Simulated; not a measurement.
# CFe3Ge, PBE: a self-consistent calculation at fixed positions

Program: an electronic-structure code (development build), plane waves with its own PAW datasets. The cell is a known structure type with other elements put in, at an estimated volume. It was generated, and needn't be a real material.

## Input

Lengths are in Å, energies in eV and positions fractional. Keys for the starting density, mixing and convergence are left out.

```yaml
crystal:
  lattice:
    - [3.926555, 0.0, 0.0]
    - [0.0, 3.926555, 0.0]
    - [0.0, 0.0, 3.926555]
  atoms:
    - { symbol: C, position: [0.5, 0.5, 0.5] }
    - { symbol: Fe, position: [0.5, 0.5, 0.0] }
    - { symbol: Fe, position: [0.0, 0.5, 0.5] }
    - { symbol: Fe, position: [0.5, 0.0, 0.5] }
    - { symbol: Ge, position: [0.0, 0.0, 0.0] }
kpoints:
  mp_grid: { grid: [5, 5, 5], shift: [0.0, 0.0, 0.0] }
magnetization:
  spin_polarized: false
scf:
  occupations: { method: gaussian, width: 0.1384 }
  lower_state_search: "off"
hamiltonian:
  pseudopotentials: { kind: paw }
  xc: pbe
basis:
  ecutwfc: 420
```

## Result

- Free energy: -17986.4200 eV per cell, -3597.2840 eV per atom (its zero depends on the PAW datasets)
- Energy extrapolated to zero smearing: -17986.3945 eV per cell
- Valence electrons: 66
- k-points at the start of the run: 10
- Spin: not polarised

Electrons near each atom are the smooth valence density's integral over a sphere (radii in Å: C 1.06, Fe 1.40, Ge 1.40). The spheres may overlap, only waves up to 11 Å⁻¹ are summed, and the values aren't ionic charges.

| Atom | Electrons |
|---|---|
| C 1 | 4.10 |
| Fe 2 | 16.01 |
| Fe 3 | 16.01 |
| Fe 4 | 16.01 |
| Ge 5 | 12.80 |

Long-wave Fourier components of the smooth valence density, as its integral over the cell times exp(-iG·r), in electrons:

| h k l | d, Å | Re | Im |
|---|---|---|---|
| 0 0 1 | 3.927 | -4.91 | 0.00 |
| 0 1 0 | 3.927 | -4.91 | 0.00 |
| 1 0 0 | 3.927 | -4.91 | 0.00 |
| 0 1 1 | 2.776 | 0.37 | 0.00 |
| 0 1 -1 | 2.776 | 0.37 | 0.00 |
| 1 0 1 | 2.776 | 0.37 | 0.00 |
| 1 0 -1 | 2.776 | 0.37 | 0.00 |
| 1 1 0 | 2.776 | 0.37 | 0.00 |
| 1 -1 0 | 2.776 | 0.37 | 0.00 |
| 1 1 1 | 2.267 | 34.6 | 0.00 |
| 1 1 -1 | 2.267 | 34.6 | 0.00 |
| 1 -1 1 | 2.267 | 34.6 | 0.00 |
| 1 -1 -1 | 2.267 | 34.6 | 0.00 |
| 0 0 2 | 1.963 | 33.0 | 0.00 |

This state isn't known to be the ground state.
